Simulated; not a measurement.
# F6CrHg, PBE: a self-consistent calculation at fixed positions

Program: an electronic-structure code (development build), plane waves with its own PAW datasets. The cell matches entry 1525284 of the Crystallography Open Database, at 1.002 times its volume per atom.

## Input

Lengths are in Å, energies in eV and positions fractional. Keys for the starting density, mixing and convergence are left out.

```yaml
crystal:
  lattice:
    - [2.56582499, 1.48138366, 4.75838448]
    - [-2.56582499, 1.48138366, 4.75838448]
    - [0.0, -2.96275731, 4.75838448]
  atoms:
    - { symbol: F, position: [0.2385, 0.6185, 0.9285] }
    - { symbol: F, position: [0.9285, 0.2385, 0.6185] }
    - { symbol: F, position: [0.6185, 0.9285, 0.2385] }
    - { symbol: F, position: [0.7615, 0.3815, 0.0715] }
    - { symbol: F, position: [0.0715, 0.7615, 0.3815] }
    - { symbol: F, position: [0.3815, 0.0715, 0.7615] }
    - { symbol: Cr, position: [0.0, 0.0, 0.0] }
    - { symbol: Hg, position: [0.5, 0.5, 0.5] }
kpoints:
  mp_grid: { grid: [4, 4, 4], shift: [0.5, 0.5, 0.5] }
magnetization:
  spin_polarized: false
scf:
  occupations: { method: gaussian, width: 0.0174 }
  lower_state_search: "off"
hamiltonian:
  pseudopotentials: { kind: paw }
  xc: pbe
basis:
  ecutwfc: 420
```

## Result

- Free energy: -22039.8392 eV per cell, -2754.9799 eV per atom (its zero depends on the PAW datasets)
- Energy extrapolated to zero smearing: -22039.8374 eV per cell
- Valence electrons: 76
- k-points at the start of the run: 12
- Spin: not polarised

Electrons near each atom are the smooth valence density's integral over a sphere (radii in Å: F 0.96, Cr 1.40, Hg 1.40). The spheres may overlap, only waves up to 11 Å⁻¹ are summed, and the values aren't ionic charges.

| Atom | Electrons |
|---|---|
| F 1 | 6.68 |
| F 2 | 6.68 |
| F 3 | 6.68 |
| F 4 | 6.68 |
| F 5 | 6.68 |
| F 6 | 6.68 |
| Cr 7 | 14.43 |
| Hg 8 | 18.44 |

Long-wave Fourier components of the smooth valence density, as its integral over the cell times exp(-iG·r), in electrons:

| h k l | d, Å | Re | Im |
|---|---|---|---|
| 1 1 1 | 4.758 | 3.71 | 0.00 |
| 0 0 1 | 4.243 | -1.57 | 0.00 |
| 0 1 0 | 4.243 | -1.57 | 0.00 |
| 1 0 0 | 4.243 | -1.57 | 0.00 |
| 1 1 0 | 3.773 | 26.7 | 0.00 |
| 0 1 1 | 3.773 | 26.7 | 0.00 |
| 1 0 1 | 3.773 | 26.7 | 0.00 |
| 1 2 1 | 2.783 | 19.8 | 0.00 |
| 2 1 1 | 2.783 | 19.8 | 0.00 |
| 1 1 2 | 2.783 | 19.8 | 0.00 |
| 0 1 -1 | 2.566 | 4.58 | 0.00 |
| 1 0 -1 | 2.566 | 4.58 | 0.00 |
| 1 -1 0 | 2.566 | 4.58 | 0.00 |
| 1 2 2 | 2.402 | -3.92 | 0.00 |

This state isn't known to be the ground state.
